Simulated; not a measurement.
# Se2Cu, PBE: a self-consistent calculation at fixed positions

Program: an electronic-structure code (development build), plane waves with its own PAW datasets. The cell is a known structure type with other elements put in, at an estimated volume. It was generated, and needn't be a real material.

## Input

Lengths are in Å, energies in eV and positions fractional. Keys for the starting density, mixing and convergence are left out.

```yaml
crystal:
  lattice:
    - [3.145584, 0.0, 0.0]
    - [0.0, 3.145584, 0.0]
    - [0.0, 0.0, 6.490129]
  atoms:
    - { symbol: Se, position: [0.5, 0.5, 0.295] }
    - { symbol: Se, position: [0.5, 0.5, 0.705] }
    - { symbol: Cu, position: [0.0, 0.0, 0.0] }
kpoints:
  mp_grid: { grid: [6, 6, 3], shift: [0.5, 0.5, 0.0] }
magnetization:
  spin_polarized: false
scf:
  occupations: { method: cold, width: 0.0979 }
  lower_state_search: "off"
hamiltonian:
  pseudopotentials: { kind: paw }
  xc: pbe
basis:
  ecutwfc: 420
```

## Result

- Free energy: -17562.1259 eV per cell, -5854.0420 eV per atom (its zero depends on the PAW datasets)
- Energy extrapolated to zero smearing: -17562.1247 eV per cell
- Valence electrons: 51
- k-points at the start of the run: 12
- Spin: not polarised

Electrons near each atom are the smooth valence density's integral over a sphere (radii in Å: Se 1.40, Cu 1.40). The spheres may overlap, only waves up to 11 Å⁻¹ are summed, and the values aren't ionic charges.

| Atom | Electrons |
|---|---|
| Se 1 | 14.70 |
| Se 2 | 14.70 |
| Cu 3 | 18.05 |

Long-wave Fourier components of the smooth valence density, as its integral over the cell times exp(-iG·r), in electrons:

| h k l | d, Å | Re | Im |
|---|---|---|---|
| 0 0 1 | 6.490 | 9.66 | 0.00 |
| 0 0 2 | 3.245 | -4.19 | 0.00 |
| 0 1 0 | 3.146 | -7.41 | 0.00 |
| 1 0 0 | 3.146 | -7.41 | 0.00 |
| 0 1 1 | 2.831 | 19.9 | 0.00 |
| 0 1 -1 | 2.831 | 19.9 | 0.00 |
| 1 0 1 | 2.831 | 19.9 | 0.00 |
| 1 0 -1 | 2.831 | 19.9 | 0.00 |
| 0 1 2 | 2.259 | 27.2 | 0.00 |
| 0 1 -2 | 2.259 | 27.2 | 0.00 |
| 1 0 2 | 2.259 | 27.2 | 0.00 |
| 1 0 -2 | 2.259 | 27.2 | 0.00 |
| 1 1 0 | 2.224 | 29.5 | 0.00 |
| 1 -1 0 | 2.224 | 29.5 | 0.00 |

This state isn't known to be the ground state.
